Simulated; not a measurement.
# PtCs2Br6, r2SCAN: a self-consistent calculation at fixed positions

Program: an electronic-structure code (development build), plane waves with its own PAW datasets. The cell is a known structure type with other elements put in, then strained and with its atoms displaced. It was generated, and needn't be a real material.

## Input

Lengths are in Å, energies in eV and positions fractional. Keys for the starting density, mixing and convergence are left out.

```yaml
crystal:
  lattice:
    - [0.005991, 5.020943, 5.011686]
    - [5.022398, -0.012784, 5.030461]
    - [5.020905, 5.038224, -0.01129]
  atoms:
    - { symbol: Pt, position: [0.996539, 0.982784, 0.011475] }
    - { symbol: Cs, position: [0.257869, 0.264829, 0.240892] }
    - { symbol: Cs, position: [0.759741, 0.748042, 0.753812] }
    - { symbol: Br, position: [0.744798, 0.260981, 0.244121] }
    - { symbol: Br, position: [0.251657, 0.748313, 0.263139] }
    - { symbol: Br, position: [0.244654, 0.7601, 0.745289] }
    - { symbol: Br, position: [0.739858, 0.25953, 0.755199] }
    - { symbol: Br, position: [0.27059, 0.252879, 0.738934] }
    - { symbol: Br, position: [0.766043, 0.746151, 0.249836] }
kpoints:
  mp_grid: { grid: [3, 3, 3], shift: [0.0, 0.0, 0.0] }
magnetization:
  spin_polarized: false
scf:
  occupations: { method: tetrahedron }
  lower_state_search: "off"
hamiltonian:
  pseudopotentials: { kind: paw }
  xc: r2scan
basis:
  ecutwfc: 500
```

## Result

- Free energy: -40675.5751 eV per cell, -4519.5083 eV per atom (its zero depends on the PAW datasets)
- Valence electrons: 78
- k-points at the start of the run: 14
- Spin: not polarised

Electrons near each atom are the smooth valence density's integral over a sphere (radii in Å: Pt 1.40, Cs 1.40, Br 1.40). The spheres may overlap, only waves up to 11 Å⁻¹ are summed, and the values aren't ionic charges.

| Atom | Electrons |
|---|---|
| Pt 1 | 16.92 |
| Cs 2 | 6.72 |
| Cs 3 | 6.72 |
| Br 4 | 6.10 |
| Br 5 | 6.10 |
| Br 6 | 6.15 |
| Br 7 | 6.08 |
| Br 8 | 6.07 |
| Br 9 | 6.22 |

Long-wave Fourier components of the smooth valence density, as its integral over the cell times exp(-iG·r), in electrons:

| h k l | d, Å | Re | Im |
|---|---|---|---|
| 0 1 0 | 5.817 | 14.0 | 1.61 |
| 0 0 1 | 5.815 | 15.3 | -1.05 |
| 1 1 1 | 5.798 | 15.2 | 0.82 |
| 1 0 0 | 5.789 | 14.9 | 0.30 |
| 1 0 1 | 5.036 | 13.1 | -0.11 |
| 1 1 0 | 5.027 | 13.1 | 3.87 |
| 0 1 1 | 5.019 | 13.0 | 0.71 |
| 0 1 -1 | 3.568 | 12.4 | 1.05 |
| 1 1 2 | 3.556 | 12.7 | -0.38 |
| 1 2 1 | 3.554 | 12.4 | 1.57 |
| 1 -1 0 | 3.553 | 12.6 | -3.18 |
| 1 0 -1 | 3.549 | 12.6 | 2.33 |
| 2 1 1 | 3.547 | 12.6 | 1.81 |
| 1 0 2 | 3.041 | 10.6 | -1.32 |

This state isn't known to be the ground state.
